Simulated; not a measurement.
# C2Hf2, PBE: a self-consistent calculation at fixed positions

Program: an electronic-structure code (development build), plane waves with its own PAW datasets. The cell is disordered. It was generated, and needn't be a real material.

## Input

Lengths are in Å, energies in eV and positions fractional. Keys for the starting density, mixing and convergence are left out.

```yaml
crystal:
  lattice:
    - [3.803711, -0.667933, -0.084564]
    - [-0.116362, 3.304885, 0.077305]
    - [-0.070277, -0.53351, 4.3862]
  atoms:
    - { symbol: C, position: [0.566248, 0.651983, 0.959574] }
    - { symbol: C, position: [0.908061, 0.601043, 0.354618] }
    - { symbol: Hf, position: [0.577567, 0.047644, 0.56] }
    - { symbol: Hf, position: [0.116161, 0.112203, 0.052801] }
kpoints:
  mp_grid: { grid: [5, 6, 4], shift: [0.5, 0.0, 0.0] }
magnetization:
  spin_polarized: false
scf:
  occupations: { method: fermi_dirac }
  lower_state_search: "off"
hamiltonian:
  pseudopotentials: { kind: paw }
  xc: pbe
basis:
  ecutwfc: 420
```

## Result

- Free energy: -31943.4521 eV per cell, -7985.8630 eV per atom (its zero depends on the PAW datasets)
- Energy extrapolated to zero smearing: -31943.4328 eV per cell
- Valence electrons: 60
- k-points at the start of the run: 62
- Spin: not polarised

Electrons near each atom are the smooth valence density's integral over a sphere (radii in Å: C 1.06, Hf 1.40). The spheres may overlap, only waves up to 11 Å⁻¹ are summed, and the values aren't ionic charges.

| Atom | Electrons |
|---|---|
| C 1 | 3.68 |
| C 2 | 3.73 |
| Hf 3 | 24.23 |
| Hf 4 | 24.31 |

Long-wave Fourier components of the smooth valence density, as its integral over the cell times exp(-iG·r), in electrons:

| h k l | d, Å | Re | Im |
|---|---|---|---|
| 0 0 1 | 4.395 | 1.47 | -0.82 |
| 1 0 0 | 3.776 | -2.92 | -1.13 |
| 0 1 0 | 3.219 | 27.7 | -13.6 |
| 1 0 -1 | 2.919 | 28.8 | -6.33 |
| 1 0 1 | 2.812 | 16.4 | -29.2 |
| 1 -1 0 | 2.752 | 1.44 | 1.83 |
| 0 1 -1 | 2.734 | -1.72 | -7.31 |
| 0 1 1 | 2.478 | -3.72 | -1.87 |
| 1 -1 1 | 2.398 | 26.3 | -10.1 |
| 1 -1 -1 | 2.272 | 30.0 | 7.69 |
| 1 1 0 | 2.229 | -9.00 | -5.15 |
| 0 0 2 | 2.198 | 21.3 | -15.2 |
| 1 1 -1 | 2.067 | 18.0 | -18.3 |
| 1 0 -2 | 1.931 | 0.12 | -3.91 |

This state isn't known to be the ground state.
